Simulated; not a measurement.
# K3Au3Sb2, PBE: a self-consistent calculation at fixed positions

Program: an electronic-structure code (development build), plane waves with its own PAW datasets. The cell is a crystal's, with a point defect. It was generated, and needn't be a real material.

## Input

Lengths are in Å, energies in eV and positions fractional. Keys for the starting density, mixing and convergence are left out.

```yaml
crystal:
  lattice:
    - [6.31467, 0.03081, 0.020429]
    - [-3.130652, 5.279826, -0.045968]
    - [-3.124798, 1.70189, 7.590456]
  atoms:
    - { symbol: K, position: [0.504132, 0.513535, 0.505811] }
    - { symbol: Au, position: [0.486457, 0.012462, 0.013987] }
    - { symbol: Sb, position: [0.976985, 0.461863, 0.992289] }
    - { symbol: Au, position: [0.527629, 0.516624, 0.006652] }
    - { symbol: Au, position: [0.254437, 0.758165, 0.756486] }
    - { symbol: Sb, position: [0.757445, 0.201476, 0.287] }
    - { symbol: K, position: [0.045866, 0.902355, 0.256337] }
    - { symbol: K, position: [0.858645, 0.034597, 0.76873] }
kpoints:
  mp_grid: { grid: [4, 4, 3], shift: [0.5, 0.5, 0.0] }
magnetization:
  spin_polarized: false
scf:
  occupations: { method: methfessel_paxton, width: 0.0568 }
  lower_state_search: "off"
hamiltonian:
  pseudopotentials: { kind: paw }
  xc: pbe
basis:
  ecutwfc: 420
```

## Result

- Free energy: -57031.6140 eV per cell, -7128.9517 eV per atom (its zero depends on the PAW datasets)
- Energy extrapolated to zero smearing: -57031.6135 eV per cell
- Valence electrons: 114
- k-points at the start of the run: 24
- Spin: not polarised

Electrons near each atom are the smooth valence density's integral over a sphere (radii in Å: K 1.40, Au 1.40, Sb 1.40). The spheres may overlap, only waves up to 11 Å⁻¹ are summed, and the values aren't ionic charges.

| Atom | Electrons |
|---|---|
| K 1 | 7.80 |
| Au 2 | 17.88 |
| Sb 3 | 13.11 |
| Au 4 | 17.77 |
| Au 5 | 17.88 |
| Sb 6 | 13.21 |
| K 7 | 7.85 |
| K 8 | 7.86 |

Long-wave Fourier components of the smooth valence density, as its integral over the cell times exp(-iG·r), in electrons:

| h k l | d, Å | Re | Im |
|---|---|---|---|
| 0 0 1 | 7.612 | 38.9 | 2.92 |
| 1 0 0 | 5.297 | -15.4 | 3.11 |
| 1 -1 -1 | 5.240 | -9.11 | 2.69 |
| 0 1 0 | 5.173 | -1.65 | 4.99 |
| 1 0 -1 | 4.919 | -32.3 | 1.14 |
| 1 -1 0 | 4.904 | -24.6 | 2.43 |
| 0 1 1 | 4.780 | -26.2 | -3.19 |
| 1 0 1 | 3.939 | 6.83 | -0.59 |
| 0 1 -1 | 3.908 | 14.6 | 2.84 |
| 1 -1 -2 | 3.899 | 15.6 | -0.45 |
| 0 0 2 | 3.806 | 8.71 | 4.75 |
| 1 -1 1 | 3.508 | -19.6 | -7.23 |
| 1 0 -2 | 3.502 | -26.1 | -1.96 |
| 0 1 2 | 3.436 | -24.9 | -6.83 |

This state isn't known to be the ground state.
